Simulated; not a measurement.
# Cl4Nb2, HSE06: a self-consistent calculation at fixed positions

Program: an electronic-structure code (development build), plane waves with its own PAW datasets. The cell is a known structure type with other elements put in, then strained and with its atoms displaced. It was generated, and needn't be a real material.

## Input

Lengths are in Å, energies in eV and positions fractional. Keys for the starting density, mixing and convergence are left out.

```yaml
crystal:
  lattice:
    - [0.062307, 0.068041, 5.587923]
    - [5.560678, 0.064849, 0.062998]
    - [2.809354, 5.135169, -2.698633]
  atoms:
    - { symbol: Cl, position: [0.112186, 0.088748, 0.231255], spin: 0.0 }
    - { symbol: Cl, position: [0.891719, 0.904603, 0.776622], spin: 0.0 }
    - { symbol: Cl, position: [0.391969, 0.320264, 0.77809], spin: 0.0 }
    - { symbol: Cl, position: [0.605783, 0.680414, 0.229655], spin: 0.0 }
    - { symbol: Nb, position: [0.249894, 0.998801, 0.995661], spin: 1.0 }
    - { symbol: Nb, position: [0.749592, 0.004496, 0.000186], spin: -1.0 }
kpoints:
  mp_grid: { grid: [4, 4, 4], shift: [0, 0, 0] }
magnetization:
  spin_polarized: true
scf:
  occupations: { method: gaussian, width: 0.1527 }
hamiltonian:
  pseudopotentials: { kind: paw }
  xc: hse06
basis:
  ecutwfc: 420
```

## Result

- Free energy: -13429.3043 eV per cell, -2238.2174 eV per atom (its zero depends on the PAW datasets)
- Energy extrapolated to zero smearing: -13429.3022 eV per cell
- Valence electrons: 54
- k-points at the start of the run: 36
- Spin: collinear
- Total spin moment of the cell: about 0.0 μB

Electrons near each atom are the smooth valence density's integral over a sphere (radii in Å: Cl 1.28, Nb 1.40). The spheres may overlap, only waves up to 11 Å⁻¹ are summed, and the values aren't ionic charges. The spin moments are the program's own, from other spheres that don't overlap.

| Atom | Electrons | Spin moment, μB |
|---|---|---|
| Cl 1 | 6.62 | 0.01 |
| Cl 2 | 6.65 | -0.01 |
| Cl 3 | 6.73 | 0.01 |
| Cl 4 | 6.69 | -0.01 |
| Nb 5 | 12.54 | 0.35 |
| Nb 6 | 12.48 | -0.35 |

Long-wave Fourier components of the smooth valence density, as its integral over the cell times exp(-iG·r), in electrons:

| h k l | d, Å | Re | Im |
|---|---|---|---|
| 0 0 1 | 5.135 | 23.6 | 0.16 |
| 1 0 0 | 4.957 | -0.17 | -0.16 |
| 0 1 1 | 4.936 | 24.4 | -0.18 |
| 1 0 -1 | 4.858 | -0.22 | -0.14 |
| 0 1 0 | 4.842 | 24.2 | 0.00 |
| 1 1 0 | 3.984 | 0.89 | -0.02 |
| 1 -1 -1 | 3.897 | -1.02 | -0.09 |
| 1 1 1 | 3.200 | -14.1 | 0.25 |
| 1 -1 0 | 3.106 | 13.6 | -0.19 |
| 1 -1 -2 | 3.103 | -14.7 | -0.51 |
| 1 1 -1 | 3.098 | 14.1 | 0.42 |
| 1 0 1 | 2.951 | -0.01 | 0.07 |
| 0 1 2 | 2.945 | 11.6 | 0.18 |
| 1 0 -2 | 2.888 | -0.37 | 0.08 |

This state isn't known to be the ground state.
